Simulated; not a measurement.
# PtTi, r2SCAN: a self-consistent calculation at fixed positions

Program: an electronic-structure code (development build), plane waves with its own PAW datasets. The cell matches entry 1523470 of the Crystallography Open Database, at 0.965 times its volume per atom.

## Input

Lengths are in Å, energies in eV and positions fractional. Keys for the starting density, mixing and convergence are left out.

```yaml
crystal:
  lattice:
    - [3.15376805, 0.0, 0.0]
    - [0.0, 3.15376805, 0.0]
    - [0.0, 0.0, 3.15376805]
  atoms:
    - { symbol: Pt, position: [0.0, 0.0, 0.0] }
    - { symbol: Ti, position: [0.5, 0.5, 0.5] }
kpoints:
  mp_grid: { grid: [6, 6, 6], shift: [0.0, 0.0, 0.0] }
magnetization:
  spin_polarized: false
scf:
  occupations: { method: cold, width: 0.0222 }
  lower_state_search: "off"
hamiltonian:
  pseudopotentials: { kind: paw }
  xc: r2scan
basis:
  ecutwfc: 500
```

## Result

- Free energy: -15042.8483 eV per cell, -7521.4242 eV per atom (its zero depends on the PAW datasets)
- Energy extrapolated to zero smearing: -15042.8485 eV per cell
- Valence electrons: 30
- k-points at the start of the run: 20
- Spin: not polarised

Electrons near each atom are the smooth valence density's integral over a sphere (radii in Å: Pt 1.40, Ti 1.40). The spheres may overlap, only waves up to 11 Å⁻¹ are summed, and the values aren't ionic charges.

| Atom | Electrons |
|---|---|
| Pt 1 | 17.17 |
| Ti 2 | 10.94 |

Long-wave Fourier components of the smooth valence density, as its integral over the cell times exp(-iG·r), in electrons:

| h k l | d, Å | Re | Im |
|---|---|---|---|
| 0 0 1 | 3.154 | 3.86 | 0.00 |
| 0 1 0 | 3.154 | 3.86 | 0.00 |
| 1 0 0 | 3.154 | 3.86 | 0.00 |
| 0 1 1 | 2.230 | 13.0 | 0.00 |
| 0 1 -1 | 2.230 | 13.0 | 0.00 |
| 1 0 1 | 2.230 | 13.0 | 0.00 |
| 1 0 -1 | 2.230 | 13.0 | 0.00 |
| 1 1 0 | 2.230 | 13.0 | 0.00 |
| 1 -1 0 | 2.230 | 13.0 | 0.00 |
| 1 1 1 | 1.821 | 1.04 | 0.00 |
| 1 1 -1 | 1.821 | 1.04 | 0.00 |
| 1 -1 1 | 1.821 | 1.04 | 0.00 |
| 1 -1 -1 | 1.821 | 1.04 | 0.00 |
| 0 0 2 | 1.577 | 7.12 | 0.00 |

This state isn't known to be the ground state.
